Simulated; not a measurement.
# NaZn4As3, PBE: a self-consistent calculation at fixed positions

Program: an electronic-structure code (development build), plane waves with its own PAW datasets. The cell matches entry 4326072 of the Crystallography Open Database, at 1.043 times its volume per atom.

## Input

Lengths are in Å, energies in eV and positions fractional. Keys for the starting density, mixing and convergence are left out.

```yaml
crystal:
  lattice:
    - [2.114139, 3.66179, 0.0]
    - [-2.114139, 3.66179, 0.0]
    - [0.0, -2.441193, 11.108008]
  atoms:
    - { symbol: Na, position: [0.5, 0.5, 0.5] }
    - { symbol: Zn, position: [0.09206, 0.09206, 0.27618] }
    - { symbol: Zn, position: [0.90794, 0.90794, 0.72382] }
    - { symbol: Zn, position: [0.3006, 0.3006, 0.9018] }
    - { symbol: Zn, position: [0.6994, 0.6994, 0.0982] }
    - { symbol: As, position: [0.22599, 0.22599, 0.67797] }
    - { symbol: As, position: [0.77401, 0.77401, 0.32203] }
    - { symbol: As, position: [0.0, 0.0, 0.0] }
kpoints:
  mp_grid: { grid: [5, 5, 2], shift: [0.5, 0.5, 0.5] }
magnetization:
  spin_polarized: false
scf:
  occupations: { method: fermi_dirac }
  lower_state_search: "off"
hamiltonian:
  pseudopotentials: { kind: paw }
  xc: pbe
basis:
  ecutwfc: 420
```

## Result

- Free energy: -29333.0733 eV per cell, -3666.6342 eV per atom (its zero depends on the PAW datasets)
- Energy extrapolated to zero smearing: -29333.0690 eV per cell
- Valence electrons: 102
- k-points at the start of the run: 15
- Spin: not polarised

Electrons near each atom are the smooth valence density's integral over a sphere (radii in Å: Na 1.40, Zn 1.40, As 1.40). The spheres may overlap, only waves up to 11 Å⁻¹ are summed, and the values aren't ionic charges.

| Atom | Electrons |
|---|---|
| Na 1 | 8.17 |
| Zn 2 | 11.25 |
| Zn 3 | 11.25 |
| Zn 4 | 11.15 |
| Zn 5 | 11.15 |
| As 6 | 14.20 |
| As 7 | 14.20 |
| As 8 | 14.10 |

Long-wave Fourier components of the smooth valence density, as its integral over the cell times exp(-iG·r), in electrons:

| h k l | d, Å | Re | Im |
|---|---|---|---|
| 0 0 1 | 11.108 | 8.24 | 0.00 |
| 0 0 2 | 5.554 | -8.29 | 0.00 |
| 0 0 3 | 3.703 | 30.2 | 0.00 |
| 0 1 0 | 3.640 | 17.3 | 0.00 |
| 1 0 0 | 3.640 | 17.3 | 0.00 |
| 1 1 -1 | 3.640 | 17.3 | 0.00 |
| 1 1 0 | 3.576 | -10.5 | 0.00 |
| 0 1 -1 | 3.576 | -10.5 | 0.00 |
| 1 0 -1 | 3.576 | -10.5 | 0.00 |
| 1 1 -2 | 3.352 | 28.7 | 0.00 |
| 0 1 1 | 3.352 | 28.7 | 0.00 |
| 1 0 1 | 3.352 | 28.7 | 0.00 |
| 1 1 1 | 3.209 | -16.1 | 0.00 |
| 0 1 -2 | 3.209 | -16.1 | 0.00 |

This state isn't known to be the ground state.
